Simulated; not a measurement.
# TlCa, PBE: a self-consistent calculation at fixed positions

Program: an electronic-structure code (development build), plane waves with its own PAW datasets. The cell is a known structure type with other elements put in, at an estimated volume. It was generated, and needn't be a real material.

## Input

Lengths are in Å, energies in eV and positions fractional. Keys for the starting density, mixing and convergence are left out.

```yaml
crystal:
  lattice:
    - [3.691021, 0.0, 0.0]
    - [0.0, 3.691021, 0.0]
    - [0.0, 0.0, 3.691021]
  atoms:
    - { symbol: Tl, position: [0.0, 0.0, 0.0] }
    - { symbol: Ca, position: [0.5, 0.5, 0.5] }
kpoints:
  mp_grid: { grid: [5, 5, 5], shift: [0.5, 0.5, 0.5] }
magnetization:
  spin_polarized: false
scf:
  occupations: { method: fermi_dirac, width: 0.0538 }
  lower_state_search: "off"
hamiltonian:
  pseudopotentials: { kind: paw }
  xc: pbe
basis:
  ecutwfc: 420
```

## Result

- Free energy: -13261.7490 eV per cell, -6630.8745 eV per atom (its zero depends on the PAW datasets)
- Energy extrapolated to zero smearing: -13261.7417 eV per cell
- Valence electrons: 23
- k-points at the start of the run: 10
- Spin: not polarised

Electrons near each atom are the smooth valence density's integral over a sphere (radii in Å: Tl 1.40, Ca 1.40). The spheres may overlap, only waves up to 11 Å⁻¹ are summed, and the values aren't ionic charges.

| Atom | Electrons |
|---|---|
| Tl 1 | 11.43 |
| Ca 2 | 8.53 |

Long-wave Fourier components of the smooth valence density, as its integral over the cell times exp(-iG·r), in electrons:

| h k l | d, Å | Re | Im |
|---|---|---|---|
| 0 0 1 | 3.691 | 1.89 | 0.00 |
| 0 1 0 | 3.691 | 1.89 | 0.00 |
| 1 0 0 | 3.691 | 1.89 | 0.00 |
| 0 1 1 | 2.610 | 10.7 | 0.00 |
| 0 1 -1 | 2.610 | 10.7 | 0.00 |
| 1 0 1 | 2.610 | 10.7 | 0.00 |
| 1 0 -1 | 2.610 | 10.7 | 0.00 |
| 1 1 0 | 2.610 | 10.7 | 0.00 |
| 1 -1 0 | 2.610 | 10.7 | 0.00 |
| 1 1 1 | 2.131 | 0.20 | 0.00 |
| 1 1 -1 | 2.131 | 0.20 | 0.00 |
| 1 -1 1 | 2.131 | 0.20 | 0.00 |
| 1 -1 -1 | 2.131 | 0.20 | 0.00 |
| 0 0 2 | 1.845 | 6.35 | 0.00 |

This state isn't known to be the ground state.
